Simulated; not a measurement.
# BaEu2NiBO4, a composed functional: a self-consistent calculation at fixed positions

Program: an electronic-structure code (development build), plane waves with its own PAW datasets. The cell is a crystal's, with a point defect. It was generated, and needn't be a real material.

## Input

Lengths are in Å, energies in eV and positions fractional. Keys for the starting density, mixing and convergence are left out.

```yaml
crystal:
  lattice:
    - [-0.016264, 5.914428, 0.084858]
    - [3.819068, -0.010562, -0.053794]
    - [1.982851, 2.868499, -5.877062]
  atoms:
    - { symbol: Ba, position: [0.975205, 0.008646, 0.981683] }
    - { symbol: Eu, position: [0.731401, 0.236056, 0.570571] }
    - { symbol: Eu, position: [0.250743, 0.783939, 0.417052] }
    - { symbol: Ni, position: [0.507891, 0.504203, 0.989354] }
    - { symbol: B, position: [0.111801, 0.333696, 0.273355] }
    - { symbol: O, position: [0.582754, 0.377283, 0.292072] }
    - { symbol: O, position: [0.88047, 0.657402, 0.700869] }
    - { symbol: O, position: [0.398268, 0.650816, 0.719202] }
    - { symbol: O, position: [0.505916, 0.957361, 0.996369] }
kpoints:
  mp_grid: { grid: [4, 5, 3], shift: [0.5, 0.0, 0.0] }
magnetization:
  spin_polarized: false
scf:
  occupations: { method: fermi_dirac }
  lower_state_search: "off"
hamiltonian:
  pseudopotentials: { kind: paw }
  xc: { exchange: { b88: 0.36, rpbe: 0.64 }, correlation: lyp }
total_charge: 2
basis:
  ecutwfc: 420
```

## Result

- Free energy: -31809.6811 eV per cell, -3534.4090 eV per atom (its zero depends on the PAW datasets)
- Energy extrapolated to zero smearing: -31809.2005 eV per cell
- Valence electrons: 87
- k-points at the start of the run: 30
- Spin: not polarised

Electrons near each atom are the smooth valence density's integral over a sphere (radii in Å: Ba 1.40, Eu 1.40, Ni 1.38, B 1.15, O 0.95). The spheres may overlap, only waves up to 11 Å⁻¹ are summed, and the values aren't ionic charges.

| Atom | Electrons |
|---|---|
| Ba 1 | 7.30 |
| Eu 2 | 14.69 |
| Eu 3 | 14.76 |
| Ni 4 | 17.91 |
| B 5 | 2.58 |
| O 6 | 5.50 |
| O 7 | 5.63 |
| O 8 | 5.49 |
| O 9 | 5.65 |

Long-wave Fourier components of the smooth valence density, as its integral over the cell times exp(-iG·r), in electrons:

| h k l | d, Å | Re | Im |
|---|---|---|---|
| 0 0 1 | 5.889 | -0.44 | 4.11 |
| 1 0 0 | 5.345 | -20.0 | 3.67 |
| 1 0 1 | 5.225 | -24.7 | 1.88 |
| 0 1 1 | 3.662 | -8.23 | -1.12 |
| 0 1 0 | 3.603 | -11.9 | 4.45 |
| 1 0 -1 | 3.314 | -4.37 | -1.07 |
| 1 0 2 | 3.229 | 4.13 | -0.81 |
| 1 -1 0 | 3.215 | -4.65 | -3.46 |
| 1 1 1 | 3.200 | -5.95 | -4.31 |
| 2 0 1 | 2.956 | 23.6 | 1.60 |
| 0 0 2 | 2.945 | 18.7 | 2.08 |
| 1 -1 -1 | 2.869 | 31.5 | 4.01 |
| 1 1 2 | 2.821 | 21.8 | 4.00 |
| 1 1 0 | 2.803 | 32.3 | -1.42 |

This state isn't known to be the ground state.
